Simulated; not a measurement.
# Tl6Gd2, PBE with spin-orbit coupling: a self-consistent calculation at fixed positions

Program: an electronic-structure code (development build), plane waves with its own PAW datasets. The cell is a known structure type with other elements put in, at an estimated volume. It was generated, and needn't be a real material.

## Input

Lengths are in Å, energies in eV and positions fractional. Keys for the starting density, mixing and convergence are left out.

```yaml
crystal:
  lattice:
    - [4.75878731, 4.75878731, 0.0]
    - [4.75878731, -4.75878731, 0.0]
    - [0.0, 0.0, 4.75878731]
  atoms:
    - { symbol: Tl, position: [0.25, 0.75, 0.5] }
    - { symbol: Tl, position: [0.75, 0.25, 0.5] }
    - { symbol: Tl, position: [0.25, 0.25, 0.5] }
    - { symbol: Tl, position: [0.75, 0.75, 0.5] }
    - { symbol: Tl, position: [0.0, 0.5, 0.0] }
    - { symbol: Tl, position: [0.5, 0.0, 0.0] }
    - { symbol: Gd, position: [0.0, 0.0, 0.0], spin: 7, spin_axis: [0.0, 0.0, 1.0] }
    - { symbol: Gd, position: [0.5, 0.5, 0.0], spin: -7, spin_axis: [0.0, 0.0, 1.0] }
kpoints:
  mp_grid: { grid: [3, 3, 4], shift: [0.5, 0.5, 0.0] }
magnetization:
  noncollinear: true
  spin_orbit: true
scf:
  occupations: { method: fermi_dirac }
hamiltonian:
  pseudopotentials: { kind: paw_fr }
  xc: pbe
basis:
  ecutwfc: 420
```

## Result

- Free energy: -87567.1518 eV per cell, -10945.8940 eV per atom (its zero depends on the PAW datasets)
- Energy extrapolated to zero smearing: -87567.0562 eV per cell
- Valence electrons: 114
- k-points at the start of the run: 9
- Spin: spinor wavefunctions
- Total spin moment of the cell: about (0.0, 0.0, 0.0) μB

Electrons near each atom are the smooth valence density's integral over a sphere (radii in Å: Tl 1.40, Gd 1.40). The spheres may overlap, only waves up to 11 Å⁻¹ are summed, and the values aren't ionic charges. The spin moments are the program's own, under a smooth weight round each atom that overlaps its neighbours', so an atom can show some of a neighbour's spin and they needn't add up to the total.

| Atom | Electrons | Spin moment (x, y, z), μB |
|---|---|---|
| Tl 1 | 11.35 | 0.00, 0.00, 0.00 |
| Tl 2 | 11.35 | 0.00, 0.00, 0.00 |
| Tl 3 | 11.35 | 0.00, 0.00, 0.00 |
| Tl 4 | 11.35 | 0.00, 0.00, 0.00 |
| Tl 5 | 11.35 | 0.00, 0.00, 0.00 |
| Tl 6 | 11.35 | 0.00, 0.00, 0.00 |
| Gd 7 | 15.67 | 0.00, 0.00, 6.58 |
| Gd 8 | 15.67 | 0.00, 0.00, -6.58 |

Long-wave Fourier components of the smooth valence density, as its integral over the cell times exp(-iG·r), in electrons:

| h k l | d, Å | Re | Im |
|---|---|---|---|
| 0 0 1 | 4.759 | 8.14 | 0.00 |
| 1 1 0 | 4.759 | 8.13 | 0.00 |
| 1 -1 0 | 4.759 | 8.13 | 0.00 |
| 0 2 0 | 3.365 | 7.10 | 0.00 |
| 1 1 1 | 3.365 | 7.09 | 0.00 |
| 1 1 -1 | 3.365 | 7.09 | 0.00 |
| 1 -1 1 | 3.365 | 7.09 | 0.00 |
| 1 -1 -1 | 3.365 | 7.09 | 0.00 |
| 2 0 0 | 3.365 | 7.10 | 0.00 |
| 0 2 1 | 2.748 | 56.4 | 0.00 |
| 0 2 -1 | 2.748 | 56.4 | 0.00 |
| 2 0 1 | 2.748 | 56.4 | 0.00 |
| 2 0 -1 | 2.748 | 56.4 | 0.00 |
| 0 0 2 | 2.379 | 47.1 | 0.00 |

This state isn't known to be the ground state.
